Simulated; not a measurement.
# O6NiSrMo, r2SCAN +U: a self-consistent calculation at fixed positions

Program: an electronic-structure code (development build), plane waves with its own PAW datasets. The cell is a crystal's, with a point defect. It was generated, and needn't be a real material.

## Input

Lengths are in Å, energies in eV and positions fractional. Keys for the starting density, mixing and convergence are left out.

```yaml
crystal:
  lattice:
    - [0.015147, 3.977442, 3.965674]
    - [3.973213, -0.008129, 3.98895]
    - [4.006935, 4.03444, -0.041851]
  atoms:
    - { symbol: O, position: [0.741004, 0.239258, 0.239014] }
    - { symbol: O, position: [0.254629, 0.744578, 0.250913] }
    - { symbol: O, position: [0.263621, 0.747309, 0.755846] }
    - { symbol: O, position: [0.746804, 0.26313, 0.763952] }
    - { symbol: O, position: [0.241881, 0.248275, 0.737158] }
    - { symbol: O, position: [0.743457, 0.756918, 0.252721] }
    - { symbol: Ni, position: [0.516724, 0.494361, 0.506358] }
    - { symbol: Sr, position: [0.256536, 0.26519, 0.244357] }
    - { symbol: Mo, position: [0.996711, 0.994397, 0.003771] }
kpoints:
  mp_grid: { grid: [4, 4, 4], shift: [0.0, 0.5, 0.5] }
magnetization:
  spin_polarized: false
scf:
  occupations: { method: fermi_dirac, width: 0.0461 }
  lower_state_search: "off"
hamiltonian:
  pseudopotentials: { kind: paw }
  xc: r2scan
  hubbard:
    projectors: all-electron-ortho-atomic
    sites: [{ species: Ni, l: d, u: 4.47, j: 0.76 }]
basis:
  ecutwfc: 500
```

## Result

- Free energy: -17776.5123 eV per cell, -1975.1680 eV per atom (its zero depends on the PAW datasets)
- Energy extrapolated to zero smearing: -17776.4935 eV per cell
- Valence electrons: 78
- k-points at the start of the run: 32
- Spin: not polarised

Electrons near each atom are the smooth valence density's integral over a sphere (radii in Å: O 0.95, Ni 1.38, Sr 1.40, Mo 1.40). The spheres may overlap, only waves up to 11 Å⁻¹ are summed, and the values aren't ionic charges.

| Atom | Electrons |
|---|---|
| O 1 | 5.64 |
| O 2 | 5.58 |
| O 3 | 5.61 |
| O 4 | 5.63 |
| O 5 | 5.58 |
| O 6 | 5.64 |
| Ni 7 | 17.66 |
| Sr 8 | 7.97 |
| Mo 9 | 13.12 |

Eigenvalues of the Hubbard occupation matrices (for one spin):

- Ni 7 3d: 0.54 0.55 0.99 0.99 1.00

Long-wave Fourier components of the smooth valence density, as its integral over the cell times exp(-iG·r), in electrons:

| h k l | d, Å | Re | Im |
|---|---|---|---|
| 0 0 1 | 4.666 | -4.51 | -6.34 |
| 0 1 0 | 4.614 | -5.98 | -6.76 |
| 1 1 1 | 4.602 | -1.21 | 8.66 |
| 1 0 0 | 4.579 | -6.46 | -4.77 |
| 1 0 1 | 4.009 | 28.1 | -0.79 |
| 1 1 0 | 3.998 | 28.2 | 0.02 |
| 0 1 1 | 3.982 | 28.2 | -0.76 |
| 0 1 -1 | 2.854 | 15.7 | 1.28 |
| 1 1 2 | 2.843 | 15.7 | -0.85 |
| 1 0 -1 | 2.828 | 15.6 | -0.35 |
| 1 2 1 | 2.815 | 15.5 | -3.30 |
| 1 -1 0 | 2.808 | 15.4 | -0.83 |
| 2 1 1 | 2.808 | 15.1 | -2.99 |
| 1 0 2 | 2.436 | -5.94 | 5.47 |

This state isn't known to be the ground state.
